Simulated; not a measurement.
# Mn2P2, a composed functional: a self-consistent calculation at fixed positions

Program: an electronic-structure code (development build), plane waves with its own PAW datasets. The cell is a known structure type with other elements put in, at an estimated volume. It was generated, and needn't be a real material.

## Input

Lengths are in Å, energies in eV and positions fractional. Keys for the starting density, mixing and convergence are left out.

```yaml
crystal:
  lattice:
    - [0.0, 3.252292, 0.0]
    - [3.252292, 0.0, 0.0]
    - [1.626146, 1.626146, -5.565577]
  atoms:
    - { symbol: Mn, position: [0.0, 0.0, 0.0] }
    - { symbol: Mn, position: [0.75, 0.25, 0.5] }
    - { symbol: P, position: [0.5, 0.5, 0.0] }
    - { symbol: P, position: [0.25, 0.75, 0.5] }
kpoints:
  mp_grid: { grid: [4, 4, 2], shift: [0, 0, 0] }
magnetization:
  spin_polarized: false
scf:
  occupations: { method: fermi_dirac }
hamiltonian:
  pseudopotentials: { kind: paw }
  xc: { preset: r2scan0, exx: 0.172 }
basis:
  ecutwfc: 500
```

## Result

The hybrid ran on the mesh above. Its free energy and density were then corrected to a 6×6×3 mesh, by adding the change that an r2SCAN run showed between the two meshes.

- Free energy: -9317.9555 eV per cell, -2329.4889 eV per atom (its zero depends on the PAW datasets)
- Valence electrons: 40
- k-points at the start of the run: 14
- Spin: not polarised

Electrons near each atom are the smooth valence density's integral over a sphere (radii in Å: Mn 1.40, P 1.39). The spheres may overlap, only waves up to 11 Å⁻¹ are summed, and the values aren't ionic charges.

| Atom | Electrons |
|---|---|
| Mn 1 | 14.76 |
| Mn 2 | 14.76 |
| P 3 | 4.73 |
| P 4 | 4.73 |

Long-wave Fourier components of the smooth valence density, as the integral over the cell of the density times exp(-iG·r), in electrons:

| h k l | d, Å | Re | Im |
|---|---|---|---|
| 0 1 0 | 3.122 | 8.81 | -8.81 |
| 0 1 1 | 3.122 | 8.80 | 8.80 |
| 1 0 0 | 3.122 | 8.81 | 8.81 |
| 1 0 1 | 3.122 | 8.80 | -8.80 |
| 0 0 2 | 2.783 | 22.8 | 0.00 |
| 0 1 2 | 2.446 | 8.03 | -8.03 |
| 0 1 -1 | 2.446 | 8.03 | 8.03 |
| 1 0 2 | 2.446 | 8.03 | 8.03 |
| 1 0 -1 | 2.446 | 8.03 | -8.03 |
| 1 1 0 | 2.125 | 16.7 | 0.00 |
| 1 1 2 | 2.125 | 16.7 | 0.00 |
| 1 -1 1 | 2.125 | 16.7 | 0.00 |
| 1 -1 -1 | 2.125 | 16.7 | 0.00 |
| 0 1 3 | 1.837 | 6.61 | 6.61 |

A later search on this cell and these settings reached a state 44 meV per atom lower, so the state above isn't the ground state. Spin polarisation was switched off, and a magnetic state may lie much lower.
